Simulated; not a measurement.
# Yb2Zn2Sn2, a composed functional: a self-consistent calculation at fixed positions

Program: an electronic-structure code (development build), plane waves with its own PAW datasets. The cell is strained, with displaced atoms. It was generated, and needn't be a real material.

## Input

Lengths are in Å, energies in eV and positions fractional. Keys for the starting density, mixing and convergence are left out.

```yaml
crystal:
  lattice:
    - [2.285128, 3.967715, -0.007662]
    - [-2.300477, 3.976577, -0.017712]
    - [0.016161, -0.023558, 7.423409]
  atoms:
    - { symbol: Yb, position: [0.968712, 0.010806, 0.255492] }
    - { symbol: Yb, position: [0.006333, 0.986417, 0.748773] }
    - { symbol: Zn, position: [0.371134, 0.319855, 0.065261] }
    - { symbol: Zn, position: [0.678852, 0.656125, 0.552793] }
    - { symbol: Sn, position: [0.343067, 0.315316, 0.473785] }
    - { symbol: Sn, position: [0.664933, 0.659165, 0.983844] }
kpoints:
  mp_grid: { grid: [5, 5, 3], shift: [0.0, 0.0, 0.5] }
magnetization:
  spin_polarized: false
scf:
  occupations: { method: fermi_dirac }
  lower_state_search: "off"
hamiltonian:
  pseudopotentials: { kind: paw }
  xc: { exchange: pbe, correlation: pbe }
basis:
  ecutwfc: 420
```

## Result

- Free energy: -46279.4357 eV per cell, -7713.2393 eV per atom (its zero depends on the PAW datasets)
- Energy extrapolated to zero smearing: -46279.3576 eV per cell
- Valence electrons: 100
- k-points at the start of the run: 38
- Spin: not polarised

Electrons near each atom are the smooth valence density's integral over a sphere (radii in Å: Yb 1.40, Zn 1.40, Sn 1.40). The spheres may overlap, only waves up to 11 Å⁻¹ are summed, and the values aren't ionic charges.

| Atom | Electrons |
|---|---|
| Yb 1 | 22.10 |
| Yb 2 | 22.05 |
| Zn 3 | 11.33 |
| Zn 4 | 11.29 |
| Sn 5 | 12.44 |
| Sn 6 | 12.41 |

Long-wave Fourier components of the smooth valence density, as its integral over the cell times exp(-iG·r), in electrons:

| h k l | d, Å | Re | Im |
|---|---|---|---|
| 0 0 1 | 7.423 | -1.14 | -1.60 |
| 0 1 0 | 3.978 | 18.8 | -1.16 |
| 1 1 0 | 3.972 | 19.2 | 3.43 |
| 1 0 0 | 3.965 | 15.9 | 4.95 |
| 0 0 2 | 3.712 | -4.34 | -6.61 |
| 0 1 -1 | 3.517 | 9.90 | 1.46 |
| 1 1 -1 | 3.511 | -8.16 | -1.08 |
| 1 0 1 | 3.498 | -5.64 | 3.50 |
| 1 0 -1 | 3.496 | 0.76 | -0.37 |
| 0 1 1 | 3.496 | -11.6 | 1.35 |
| 1 1 1 | 3.493 | 11.0 | -0.39 |
| 0 1 -2 | 2.723 | -43.2 | -4.54 |
| 1 1 -2 | 2.721 | -43.4 | -7.04 |
| 1 0 2 | 2.710 | -43.7 | 4.54 |

This state isn't known to be the ground state.
